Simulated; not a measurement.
# Ag2Cu4Si2S8, r2SCAN: a self-consistent calculation at fixed positions

Program: an electronic-structure code (development build), plane waves with its own PAW datasets. The cell is a known structure type with other elements put in, at an estimated volume. It was generated, and needn't be a real material.

## Input

Lengths are in Å, energies in eV and positions fractional. Keys for the starting density, mixing and convergence are left out.

```yaml
crystal:
  lattice:
    - [7.470184, 0.0, 0.0]
    - [0.0, 6.362871, 0.0]
    - [0.0, 0.0, 6.1356]
  atoms:
    - { symbol: Ag, position: [0.0, 0.34757, 0.87283] }
    - { symbol: Ag, position: [0.5, 0.65243, 0.37283] }
    - { symbol: Cu, position: [0.24779, 0.17667, 0.36705] }
    - { symbol: Cu, position: [0.25221, 0.82333, 0.86705] }
    - { symbol: Cu, position: [0.75221, 0.17667, 0.36705] }
    - { symbol: Cu, position: [0.74779, 0.82333, 0.86705] }
    - { symbol: Si, position: [0.0, 0.68042, 0.3742] }
    - { symbol: Si, position: [0.5, 0.31958, 0.8742] }
    - { symbol: S, position: [0.0, 0.3642, 0.468] }
    - { symbol: S, position: [0.5, 0.6358, 0.968] }
    - { symbol: S, position: [0.0, 0.7045, 0.0337] }
    - { symbol: S, position: [0.5, 0.2955, 0.5337] }
    - { symbol: S, position: [0.27593, 0.16155, 0.9983] }
    - { symbol: S, position: [0.22407, 0.83845, 0.4983] }
    - { symbol: S, position: [0.72407, 0.16155, 0.9983] }
    - { symbol: S, position: [0.77593, 0.83845, 0.4983] }
kpoints:
  mp_grid: { grid: [3, 3, 3], shift: [0.0, 0.5, 0.5] }
magnetization:
  spin_polarized: false
scf:
  occupations: { method: fermi_dirac }
  lower_state_search: "off"
hamiltonian:
  pseudopotentials: { kind: paw }
  xc: r2scan
basis:
  ecutwfc: 500
```

## Result

- Free energy: -50265.0466 eV per cell, -3141.5654 eV per atom (its zero depends on the PAW datasets)
- Energy extrapolated to zero smearing: -50264.8885 eV per cell
- Valence electrons: 170
- k-points at the start of the run: 8
- Spin: not polarised

Electrons near each atom are the smooth valence density's integral over a sphere (radii in Å: Ag 1.40, Cu 1.40, Si 1.40, S 1.32). The spheres may overlap, only waves up to 11 Å⁻¹ are summed, and the values aren't ionic charges.

| Atom | Electrons |
|---|---|
| Ag 1 | 18.16 |
| Ag 2 | 18.16 |
| Cu 3 | 18.76 |
| Cu 4 | 18.76 |
| Cu 5 | 18.76 |
| Cu 6 | 18.76 |
| Si 7 | 4.32 |
| Si 8 | 4.32 |
| S 9 | 5.60 |
| S 10 | 5.60 |
| S 11 | 5.62 |
| S 12 | 5.62 |
| S 13 | 5.60 |
| S 14 | 5.60 |
| S 15 | 5.60 |
| S 16 | 5.60 |

Long-wave Fourier components of the smooth valence density, as its integral over the cell times exp(-iG·r), in electrons:

| h k l | d, Å | Re | Im |
|---|---|---|---|
| 0 1 0 | 6.363 | 10.5 | 0.00 |
| 1 1 0 | 4.844 | 0.00 | -18.6 |
| 1 -1 0 | 4.844 | 0.00 | 18.6 |
| 1 0 1 | 4.741 | 15.5 | 15.3 |
| 1 0 -1 | 4.741 | 15.5 | -15.3 |
| 0 1 1 | 4.417 | -22.6 | 19.3 |
| 0 1 -1 | 4.417 | 22.6 | 19.3 |
| 1 1 1 | 3.802 | -9.58 | -9.88 |
| 1 1 -1 | 3.802 | -9.58 | 9.88 |
| 1 -1 1 | 3.802 | -9.58 | -9.88 |
| 1 -1 -1 | 3.802 | -9.58 | 9.88 |
| 2 0 0 | 3.735 | -30.5 | 0.00 |
| 2 1 0 | 3.221 | -54.3 | 0.00 |
| 2 -1 0 | 3.221 | -54.3 | 0.00 |

This state isn't known to be the ground state.
